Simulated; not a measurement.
# Bi2Pt2Hg2, a composed functional: a self-consistent calculation at fixed positions

Program: an electronic-structure code (development build), plane waves with its own PAW datasets. The cell is a known structure type with other elements put in, at an estimated volume. It was generated, and needn't be a real material.

## Input

Lengths are in Å, energies in eV and positions fractional. Keys for the starting density, mixing and convergence are left out.

```yaml
crystal:
  lattice:
    - [2.282273, 3.953012, 0.0]
    - [-2.282273, 3.953012, 0.0]
    - [0.0, 0.0, 8.633026]
  atoms:
    - { symbol: Bi, position: [0.3333, 0.3334, 0.75] }
    - { symbol: Bi, position: [0.6666, 0.6667, 0.25] }
    - { symbol: Pt, position: [0.0, 0.0, 0.0] }
    - { symbol: Pt, position: [0.0, 0.0, 0.5] }
    - { symbol: Hg, position: [0.3333, 0.3334, 0.25] }
    - { symbol: Hg, position: [0.6666, 0.6667, 0.75] }
kpoints:
  mp_grid: { grid: [3, 3, 1], shift: [0, 0, 0] }
magnetization:
  spin_polarized: false
scf:
  occupations: { method: gaussian, width: 0.2398 }
hamiltonian:
  pseudopotentials: { kind: paw }
  xc: { exchange: pbe, correlation: pbe, exx: { coeff: 0.2 } }
basis:
  ecutwfc: 420
```

## Result

The hybrid ran on the mesh above. Its free energy and density were then corrected to a 5×5×2 mesh, by adding the change that a PBE run showed between the two meshes.

- Free energy: -77461.0016 eV per cell, -12910.1669 eV per atom (its zero depends on the PAW datasets)
- Valence electrons: 106
- k-points at the start of the run: 4
- Spin: not polarised

Electrons near each atom are the smooth valence density's integral over a sphere (radii in Å: Bi 1.40, Pt 1.40, Hg 1.40). The spheres may overlap, only waves up to 11 Å⁻¹ are summed, and the values aren't ionic charges.

| Atom | Electrons |
|---|---|
| Bi 1 | 12.87 |
| Bi 2 | 12.87 |
| Pt 3 | 16.67 |
| Pt 4 | 16.67 |
| Hg 5 | 18.74 |
| Hg 6 | 18.74 |

Long-wave Fourier components of the smooth valence density, as its integral over the cell times exp(-iG·r), in electrons:

| h k l | d, Å | Re | Im |
|---|---|---|---|
| 0 0 2 | 4.316 | -24.3 | 0.00 |
| 0 1 0 | 3.953 | 1.77 | 0.01 |
| 1 0 0 | 3.953 | 1.77 | -0.01 |
| 1 1 0 | 3.953 | 1.78 | 0.00 |
| 0 1 1 | 3.594 | -8.50 | 0.00 |
| 0 1 -1 | 3.594 | 8.50 | 0.00 |
| 1 0 1 | 3.594 | -8.50 | 0.00 |
| 1 0 -1 | 3.594 | 8.50 | 0.00 |
| 1 1 1 | 3.594 | 8.52 | 0.00 |
| 1 1 -1 | 3.594 | -8.52 | 0.00 |
| 0 1 2 | 2.915 | 41.0 | -0.01 |
| 0 1 -2 | 2.915 | 41.0 | -0.01 |
| 1 0 2 | 2.915 | 41.0 | 0.01 |
| 1 0 -2 | 2.915 | 41.0 | 0.01 |

This state isn't known to be the ground state.
